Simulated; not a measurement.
# Ru2As4, a composed functional: a self-consistent calculation at fixed positions

Program: an electronic-structure code (development build), plane waves with its own PAW datasets. The cell is a known structure type with other elements put in, then strained and with its atoms displaced. It was generated, and needn't be a real material.

## Input

Lengths are in Å, energies in eV and positions fractional. Keys for the starting density, mixing and convergence are left out.

```yaml
crystal:
  lattice:
    - [5.372354, 0.016822, -0.021576]
    - [0.019369, 6.204655, 0.009946]
    - [-0.012105, 0.004847, 3.029228]
  atoms:
    - { symbol: Ru, position: [0.031069, 0.97735, 0.017635] }
    - { symbol: Ru, position: [0.521105, 0.530473, 0.523397] }
    - { symbol: As, position: [0.131217, 0.378326, 0.019197] }
    - { symbol: As, position: [0.841657, 0.604616, 0.036353] }
    - { symbol: As, position: [0.653838, 0.129113, 0.493373] }
    - { symbol: As, position: [0.369409, 0.876941, 0.539937] }
kpoints:
  mp_grid: { grid: [2, 2, 4], shift: [0, 0, 0] }
magnetization:
  spin_polarized: false
scf:
  occupations: { method: fermi_dirac }
hamiltonian:
  pseudopotentials: { kind: paw }
  xc:
    exchange: hjs_pbesol
    correlation: pbesol
    exx: { coeff: 0.242, omega: 0.167 }
basis:
  ecutwfc: 420
```

## Result

The hybrid ran on the mesh above. Its free energy and density were then corrected to a 4×3×6 mesh, by adding the change that a PBEsol run showed between the two meshes.

- Free energy: -30974.0274 eV per cell, -5162.3379 eV per atom (its zero depends on the PAW datasets)
- Valence electrons: 92
- k-points at the start of the run: 12
- Spin: not polarised

Electrons near each atom are the smooth valence density's integral over a sphere (radii in Å: Ru 1.40, As 1.40). The spheres may overlap, only waves up to 11 Å⁻¹ are summed, and the values aren't ionic charges.

| Atom | Electrons |
|---|---|
| Ru 1 | 15.27 |
| Ru 2 | 15.50 |
| As 3 | 14.35 |
| As 4 | 14.79 |
| As 5 | 14.24 |
| As 6 | 14.66 |

Long-wave Fourier components of the smooth valence density, as its integral over the cell times exp(-iG·r), in electrons:

| h k l | d, Å | Re | Im |
|---|---|---|---|
| 0 1 0 | 6.205 | -1.33 | 3.28 |
| 1 0 0 | 5.372 | -0.48 | 1.71 |
| 1 1 0 | 4.074 | 3.25 | -7.97 |
| 1 -1 0 | 4.049 | 1.15 | -2.03 |
| 0 2 0 | 3.102 | 21.3 | -0.64 |
| 0 0 1 | 3.029 | 0.00 | -1.06 |
| 0 1 1 | 2.725 | -11.3 | 0.82 |
| 0 1 -1 | 2.719 | -8.27 | -2.53 |
| 1 2 0 | 2.694 | 31.4 | 6.53 |
| 2 0 0 | 2.686 | 7.79 | -5.79 |
| 1 -2 0 | 2.679 | -27.6 | -5.28 |
| 1 0 -1 | 2.648 | 36.6 | 2.35 |
| 1 0 1 | 2.630 | 41.4 | -8.40 |
| 2 1 0 | 2.471 | -21.5 | 2.26 |

This state isn't known to be the ground state.
